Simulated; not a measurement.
# O6Co2Na4Cl2, r2SCAN +U: a self-consistent calculation at fixed positions

Program: an electronic-structure code (development build), plane waves with its own PAW datasets. The cell is a known structure type with other elements put in, at an estimated volume. It was generated, and needn't be a real material.

## Input

Lengths are in Å, energies in eV and positions fractional. Keys for the starting density, mixing and convergence are left out.

```yaml
crystal:
  lattice:
    - [3.686145, 0.0, 0.0]
    - [0.0, 3.686145, 0.0]
    - [0.0, 0.0, 13.515199]
  atoms:
    - { symbol: O, position: [0.25, 0.25, 0.0745] }
    - { symbol: O, position: [0.75, 0.75, 0.9255] }
    - { symbol: Co, position: [0.25, 0.25, 0.2069] }
    - { symbol: Co, position: [0.75, 0.75, 0.7931] }
    - { symbol: Na, position: [0.75, 0.75, 0.3442] }
    - { symbol: Na, position: [0.25, 0.25, 0.6558] }
    - { symbol: Na, position: [0.75, 0.75, 0.0981] }
    - { symbol: Na, position: [0.25, 0.25, 0.9019] }
    - { symbol: Cl, position: [0.25, 0.25, 0.4247] }
    - { symbol: Cl, position: [0.75, 0.75, 0.5753] }
    - { symbol: O, position: [0.25, 0.75, 0.2296] }
    - { symbol: O, position: [0.75, 0.25, 0.2296] }
    - { symbol: O, position: [0.75, 0.25, 0.7704] }
    - { symbol: O, position: [0.25, 0.75, 0.7704] }
kpoints:
  mp_grid: { grid: [5, 5, 2], shift: [0.5, 0.5, 0.0] }
magnetization:
  spin_polarized: false
scf:
  occupations: { method: fermi_dirac }
  lower_state_search: "off"
hamiltonian:
  pseudopotentials: { kind: paw }
  xc: r2scan
  hubbard:
    projectors: all-electron-ortho-atomic
    sites: [{ species: Co, l: d, u_eff: 3.23 }]
basis:
  ecutwfc: 500
```

## Result

- Free energy: -21791.4476 eV per cell, -1556.5320 eV per atom (its zero depends on the PAW datasets)
- Energy extrapolated to zero smearing: -21791.1414 eV per cell
- Valence electrons: 120
- k-points at the start of the run: 12
- Spin: not polarised

Electrons near each atom are the smooth valence density's integral over a sphere (radii in Å: O 0.95, Co 1.39, Na 1.40, Cl 1.28). The spheres may overlap, only waves up to 11 Å⁻¹ are summed, and the values aren't ionic charges.

| Atom | Electrons |
|---|---|
| O 1 | 5.52 |
| O 2 | 5.52 |
| Co 3 | 17.91 |
| Co 4 | 17.91 |
| Na 5 | 8.42 |
| Na 6 | 8.42 |
| Na 7 | 8.35 |
| Na 8 | 8.35 |
| Cl 9 | 6.15 |
| Cl 10 | 6.15 |
| O 11 | 5.63 |
| O 12 | 5.63 |
| O 13 | 5.63 |
| O 14 | 5.63 |

Eigenvalues of the Hubbard occupation matrices (for one spin):

- Co 3 3d: 0.39 0.42 0.92 0.92 0.94
- Co 4 3d: 0.39 0.42 0.92 0.92 0.94

Long-wave Fourier components of the smooth valence density, as its integral over the cell times exp(-iG·r), in electrons:

| h k l | d, Å | Re | Im |
|---|---|---|---|
| 0 0 1 | 13.515 | 15.0 | 0.00 |
| 0 0 2 | 6.758 | -35.7 | 0.00 |
| 0 0 3 | 4.505 | -18.0 | 0.00 |
| 0 1 1 | 3.556 | -13.9 | 0.00 |
| 0 1 -1 | 3.556 | 13.9 | 0.00 |
| 1 0 1 | 3.556 | -13.9 | 0.00 |
| 1 0 -1 | 3.556 | 13.9 | 0.00 |
| 0 0 4 | 3.379 | 2.49 | 0.00 |
| 0 1 2 | 3.236 | -14.2 | 0.00 |
| 0 1 -2 | 3.236 | 14.2 | 0.00 |
| 1 0 2 | 3.236 | -14.2 | 0.00 |
| 1 0 -2 | 3.236 | 14.2 | 0.00 |
| 0 1 3 | 2.853 | 16.7 | 0.00 |
| 0 1 -3 | 2.853 | -16.7 | 0.00 |

This state isn't known to be the ground state.
